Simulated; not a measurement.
# O8Na4Mn4, PBE +U: a self-consistent calculation at fixed positions

Program: an electronic-structure code (development build), plane waves with its own PAW datasets. The cell is strained, with displaced atoms. It was generated, and needn't be a real material.

## Input

Lengths are in Å, energies in eV and positions fractional. Keys for the starting density, mixing and convergence are left out.

```yaml
crystal:
  lattice:
    - [0.312274, 1.182938, 5.142727]
    - [5.79479, -2.86773, -0.155369]
    - [-0.062029, 5.613355, -0.230536]
  atoms:
    - { symbol: O, position: [0.784356, 0.373396, 0.280916] }
    - { symbol: O, position: [0.788471, 0.868892, 0.254266] }
    - { symbol: O, position: [0.792006, 0.354111, 0.754156] }
    - { symbol: O, position: [0.774554, 0.827045, 0.698956] }
    - { symbol: O, position: [0.237563, 0.138923, 0.240875] }
    - { symbol: O, position: [0.18411, 0.617544, 0.276985] }
    - { symbol: O, position: [0.173266, 0.104548, 0.775634] }
    - { symbol: O, position: [0.169074, 0.618837, 0.768637] }
    - { symbol: Na, position: [0.514827, 0.254886, 0.529536] }
    - { symbol: Na, position: [0.51477, 0.740723, 0.471823] }
    - { symbol: Na, position: [0.500127, 0.255298, 0.00547] }
    - { symbol: Na, position: [0.533885, 0.752932, 0.008222] }
    - { symbol: Mn, position: [0.985844, 0.990314, 0.942594], spin: 4.5 }
    - { symbol: Mn, position: [0.009537, 0.46612, 0.990364], spin: 4.5 }
    - { symbol: Mn, position: [0.000972, 0.002101, 0.508353], spin: -4.5 }
    - { symbol: Mn, position: [0.990778, 0.474895, 0.514889], spin: -4.5 }
kpoints:
  mp_grid: { grid: [4, 3, 4], shift: [0.0, 0.0, 0.5] }
magnetization:
  spin_polarized: true
scf:
  occupations: { method: fermi_dirac }
hamiltonian:
  pseudopotentials: { kind: paw }
  xc: pbe
  hubbard:
    projectors: all-electron-ortho-atomic
    sites: [{ species: Mn, l: d, u_eff: 5.52 }]
basis:
  ecutwfc: 420
```

## Result

- Free energy: -26072.5085 eV per cell, -1629.5318 eV per atom (its zero depends on the PAW datasets)
- Energy extrapolated to zero smearing: -26072.5082 eV per cell
- Valence electrons: 144
- k-points at the start of the run: 24
- Spin: collinear
- Total spin moment of the cell: about 0.0 μB

Electrons near each atom are the smooth valence density's integral over a sphere (radii in Å: O 0.95, Na 1.40, Mn 1.40). The spheres may overlap, only waves up to 11 Å⁻¹ are summed, and the values aren't ionic charges. The spin moments are the program's own, from other spheres that don't overlap.

| Atom | Electrons | Spin moment, μB |
|---|---|---|
| O 1 | 5.80 | 0.00 |
| O 2 | 5.73 | 0.03 |
| O 3 | 5.85 | -0.02 |
| O 4 | 5.78 | 0.01 |
| O 5 | 5.62 | -0.03 |
| O 6 | 5.74 | -0.02 |
| O 7 | 6.04 | 0.04 |
| O 8 | 5.82 | -0.01 |
| Na 9 | 8.80 | 0.00 |
| Na 10 | 8.97 | 0.00 |
| Na 11 | 8.78 | 0.00 |
| Na 12 | 8.75 | 0.00 |
| Mn 13 | 15.71 | 2.88 |
| Mn 14 | 15.28 | 3.18 |
| Mn 15 | 15.27 | -3.16 |
| Mn 16 | 15.88 | -3.03 |

Long-wave Fourier components of the smooth valence density, as the integral over the cell of the density times exp(-iG·r), in electrons:

| h k l | d, Å | Re | Im |
|---|---|---|---|
| 0 1 0 | 5.769 | -1.56 | -3.68 |
| 1 0 0 | 5.196 | 32.7 | 5.51 |
| 0 1 -1 | 5.024 | -1.18 | -4.88 |
| 0 0 1 | 4.939 | -2.45 | 6.01 |
| 1 -1 1 | 3.942 | 2.95 | 3.68 |
| 1 0 1 | 3.929 | -2.02 | 5.80 |
| 1 1 0 | 3.890 | -3.26 | -2.37 |
| 1 -1 0 | 3.833 | 2.24 | 2.53 |
| 1 1 -1 | 3.353 | -2.02 | -3.47 |
| 1 0 -1 | 3.309 | 0.03 | -11.9 |
| 0 2 -1 | 3.189 | -0.22 | -4.21 |
| 0 1 1 | 3.124 | 2.39 | 1.10 |
| 0 2 0 | 2.884 | 9.24 | 7.83 |
| 1 -2 1 | 2.839 | 0.38 | 2.88 |

This state isn't known to be the ground state.
